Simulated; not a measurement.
# Ag4Ge2Au4, r2SCAN with spin-orbit coupling: a self-consistent calculation at fixed positions

Program: an electronic-structure code (development build), plane waves with its own PAW datasets. The cell is a known structure type with other elements put in, at an estimated volume. It was generated, and needn't be a real material.

## Input

Lengths are in Å, energies in eV and positions fractional. Keys for the starting density, mixing and convergence are left out.

```yaml
crystal:
  lattice:
    - [4.749467, 2.78229, 0.0]
    - [4.749467, -2.78229, 0.0]
    - [1.640166, 0.0, -7.631192]
  atoms:
    - { symbol: Ag, position: [0.25906, 0.99462, 0.9992] }
    - { symbol: Ag, position: [0.00538, 0.74094, 0.5008] }
    - { symbol: Ag, position: [0.74094, 0.00538, 0.0008] }
    - { symbol: Ag, position: [0.99462, 0.25906, 0.4992] }
    - { symbol: Ge, position: [0.1215, 0.8785, 0.75] }
    - { symbol: Ge, position: [0.8785, 0.1215, 0.25] }
    - { symbol: Au, position: [0.4777, 0.2181, 0.6537] }
    - { symbol: Au, position: [0.7819, 0.5223, 0.8463] }
    - { symbol: Au, position: [0.5223, 0.7819, 0.3463] }
    - { symbol: Au, position: [0.2181, 0.4777, 0.1537] }
kpoints:
  mp_grid: { grid: [4, 4, 3], shift: [0.0, 0.0, 0.5] }
magnetization:
  noncollinear: true
  spin_orbit: true
scf:
  occupations: { method: cold, width: 0.029 }
hamiltonian:
  pseudopotentials: { kind: paw_fr }
  xc: r2scan
basis:
  ecutwfc: 500
```

## Result

- Free energy: -91535.7141 eV per cell, -9153.5714 eV per atom (its zero depends on the PAW datasets)
- Energy extrapolated to zero smearing: -91535.7138 eV per cell
- Valence electrons: 180
- k-points at the start of the run: 17
- Spin: spinor wavefunctions, with every site's spin moment under 0.01 μB

Electrons near each atom are the smooth valence density's integral over a sphere (radii in Å: Ag 1.40, Ge 1.40, Au 1.40). The spheres may overlap, only waves up to 11 Å⁻¹ are summed, and the values aren't ionic charges.

| Atom | Electrons |
|---|---|
| Ag 1 | 18.19 |
| Ag 2 | 18.19 |
| Ag 3 | 18.19 |
| Ag 4 | 18.19 |
| Ge 5 | 12.91 |
| Ge 6 | 12.91 |
| Au 7 | 17.67 |
| Au 8 | 17.67 |
| Au 9 | 17.67 |
| Au 10 | 17.67 |

Long-wave Fourier components of the smooth valence density, as its integral over the cell times exp(-iG·r), in electrons:

| h k l | d, Å | Re | Im |
|---|---|---|---|
| 0 1 0 | 4.773 | 22.4 | 0.00 |
| 1 0 0 | 4.773 | 22.4 | 0.00 |
| 1 1 0 | 4.643 | 1.31 | 0.00 |
| 1 0 1 | 4.259 | -16.9 | 0.00 |
| 0 1 1 | 4.259 | 16.9 | 0.00 |
| 0 1 -1 | 3.864 | 7.66 | 0.00 |
| 1 0 -1 | 3.864 | -7.66 | 0.00 |
| 0 0 2 | 3.816 | 16.9 | 0.00 |
| 1 1 2 | 3.309 | 29.9 | 0.00 |
| 1 0 2 | 3.151 | -8.16 | 0.00 |
| 0 1 2 | 3.151 | -8.16 | 0.00 |
| 0 1 -2 | 2.835 | 38.7 | 0.00 |
| 1 0 -2 | 2.835 | 38.7 | 0.00 |
| 1 -1 0 | 2.782 | -6.03 | 0.00 |

This state isn't known to be the ground state.
